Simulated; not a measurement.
# Np2Se2O2, PBEsol with spin-orbit coupling: a self-consistent calculation at fixed positions

Program: an electronic-structure code (development build), plane waves with its own PAW datasets. The cell matches entry 1563680 of the Crystallography Open Database, at 1.008 times its volume per atom.

## Input

Lengths are in Å, energies in eV and positions fractional. Keys for the starting density, mixing and convergence are left out.

```yaml
crystal:
  lattice:
    - [3.883389, 0.0, 0.0]
    - [0.0, 3.883389, 0.0]
    - [0.0, 0.0, 6.94337]
  atoms:
    - { symbol: Np, position: [0.25, 0.25, 0.18833], spin: 3, spin_axis: [0.0, 0.0, 1.0] }
    - { symbol: Np, position: [0.75, 0.75, 0.81167], spin: 3, spin_axis: [0.0, 0.0, 1.0] }
    - { symbol: Se, position: [0.25, 0.25, 0.63272] }
    - { symbol: Se, position: [0.75, 0.75, 0.36728] }
    - { symbol: O, position: [0.75, 0.25, 0.0] }
    - { symbol: O, position: [0.25, 0.75, 0.0] }
kpoints:
  mp_grid: { grid: [5, 5, 3], shift: [0.5, 0.5, 0.0] }
magnetization:
  noncollinear: true
  spin_orbit: true
scf:
  occupations: { method: fermi_dirac }
hamiltonian:
  pseudopotentials: { kind: paw_fr }
  xc: pbesol
basis:
  ecutwfc: 420
```

## Result

- Free energy: -40910.0692 eV per cell, -6818.3449 eV per atom (its zero depends on the PAW datasets)
- Energy extrapolated to zero smearing: -40909.9392 eV per cell
- Valence electrons: 74
- k-points at the start of the run: 12
- Spin: spinor wavefunctions
- Total spin moment of the cell: about (0.0, 0.0, 5.1) μB

Electrons near each atom are the smooth valence density's integral over a sphere (radii in Å: Np 1.40, Se 1.40, O 0.95). The spheres may overlap, only waves up to 11 Å⁻¹ are summed, and the values aren't ionic charges. The spin moments are the program's own, under a smooth weight round each atom that overlaps its neighbours', so an atom can show some of a neighbour's spin and they needn't add up to the total.

| Atom | Electrons | Spin moment (x, y, z), μB |
|---|---|---|
| Np 1 | 12.03 | 0.00, 0.00, 2.28 |
| Np 2 | 12.03 | 0.00, 0.00, 2.28 |
| Se 3 | 15.09 | 0.00, 0.00, -0.09 |
| Se 4 | 15.09 | 0.00, 0.00, -0.09 |
| O 5 | 5.70 | 0.00, 0.00, 0.07 |
| O 6 | 5.70 | 0.00, 0.00, 0.07 |

Long-wave Fourier components of the smooth valence density, as the integral over the cell of the density times exp(-iG·r), in electrons:

| h k l | d, Å | Re | Im |
|---|---|---|---|
| 0 0 1 | 6.943 | 0.93 | 0.00 |
| 0 0 2 | 3.472 | -3.91 | 0.00 |
| 0 1 1 | 3.389 | 3.33 | 0.00 |
| 0 1 -1 | 3.389 | -3.33 | 0.00 |
| 1 0 1 | 3.389 | 3.33 | 0.00 |
| 1 0 -1 | 3.389 | -3.33 | 0.00 |
| 1 1 0 | 2.746 | -23.4 | 0.00 |
| 1 -1 0 | 2.746 | 23.4 | 0.00 |
| 0 1 2 | 2.588 | -26.7 | 0.00 |
| 0 1 -2 | 2.588 | 26.7 | 0.00 |
| 1 0 2 | 2.588 | -26.7 | 0.00 |
| 1 0 -2 | 2.588 | 26.7 | 0.00 |
| 1 1 1 | 2.554 | 17.2 | 0.00 |
| 1 1 -1 | 2.554 | 17.2 | 0.00 |

A later search on this cell and these settings reached a lower state, so the state above isn't the ground state. An open f shell has many self-consistent states, and a run often ends in a higher one.
